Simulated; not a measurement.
# In2Pr2Ag4, r2SCAN: a self-consistent calculation at fixed positions

Program: an electronic-structure code (development build), plane waves with its own PAW datasets. The cell matches entry 1509648 of the Crystallography Open Database, at 1.007 times its volume per atom.

## Input

Lengths are in Å, energies in eV and positions fractional. Keys for the starting density, mixing and convergence are left out.

```yaml
crystal:
  lattice:
    - [3.54531183, 7.09062366, 3.54531183]
    - [3.54531183, 0.0, 3.54531183]
    - [-3.54531183, 0.0, 3.54531183]
  atoms:
    - { symbol: In, position: [0.0, 0.0, 0.0], spin: 0.0 }
    - { symbol: In, position: [0.5, 0.0, 0.5], spin: 0.0 }
    - { symbol: Pr, position: [0.0, 0.5, 0.5], spin: 2.0 }
    - { symbol: Pr, position: [0.5, 0.5, 0.0], spin: -2.0 }
    - { symbol: Ag, position: [0.25, 0.25, 0.0], spin: 0.0 }
    - { symbol: Ag, position: [0.75, 0.25, 0.5], spin: 0.0 }
    - { symbol: Ag, position: [0.25, 0.75, 0.5], spin: 0.0 }
    - { symbol: Ag, position: [0.75, 0.75, 0.0], spin: 0.0 }
kpoints:
  mp_grid: { grid: [3, 5, 4], shift: [0.0, 0.0, 0.0] }
magnetization:
  spin_polarized: true
scf:
  occupations: { method: fermi_dirac, width: 0.0666 }
hamiltonian:
  pseudopotentials: { kind: paw }
  xc: r2scan
basis:
  ecutwfc: 500
```

## Result

- Free energy: -55539.8357 eV per cell, -6942.4795 eV per atom (its zero depends on the PAW datasets)
- Energy extrapolated to zero smearing: -55539.7875 eV per cell
- Valence electrons: 128
- k-points at the start of the run: 24
- Spin: collinear
- Total spin moment of the cell: about 0.0 μB

Electrons near each atom are the smooth valence density's integral over a sphere (radii in Å: In 1.40, Pr 1.40, Ag 1.40). The spheres may overlap, only waves up to 11 Å⁻¹ are summed, and the values aren't ionic charges. The spin moments are the program's own, from other spheres that don't overlap.

| Atom | Electrons | Spin moment, μB |
|---|---|---|
| In 1 | 11.46 | 0.00 |
| In 2 | 11.46 | 0.00 |
| Pr 3 | 10.46 | 2.20 |
| Pr 4 | 10.46 | -2.20 |
| Ag 5 | 18.13 | 0.00 |
| Ag 6 | 18.13 | 0.00 |
| Ag 7 | 18.13 | 0.00 |
| Ag 8 | 18.13 | 0.00 |

Long-wave Fourier components of the smooth valence density, as its integral over the cell times exp(-iG·r), in electrons:

| h k l | d, Å | Re | Im |
|---|---|---|---|
| 0 1 0 | 4.094 | 3.09 | 0.00 |
| 1 0 1 | 4.094 | 3.10 | 0.00 |
| 1 0 -1 | 4.094 | 3.10 | 0.00 |
| 2 1 0 | 4.094 | 3.09 | 0.00 |
| 1 1 1 | 3.545 | -25.2 | 0.00 |
| 1 1 -1 | 3.545 | -25.2 | 0.00 |
| 2 0 0 | 3.545 | -25.2 | 0.00 |
| 0 0 2 | 2.507 | 64.3 | 0.00 |
| 1 -1 1 | 2.507 | 64.3 | 0.00 |
| 1 -1 -1 | 2.507 | 64.3 | 0.00 |
| 2 2 0 | 2.507 | 64.3 | 0.00 |
| 3 1 1 | 2.507 | 64.3 | 0.00 |
| 3 1 -1 | 2.507 | 64.3 | 0.00 |
| 0 1 2 | 2.138 | 4.42 | 0.00 |

This state isn't known to be the ground state. An open f shell has many self-consistent states, and a run often ends in a higher one.
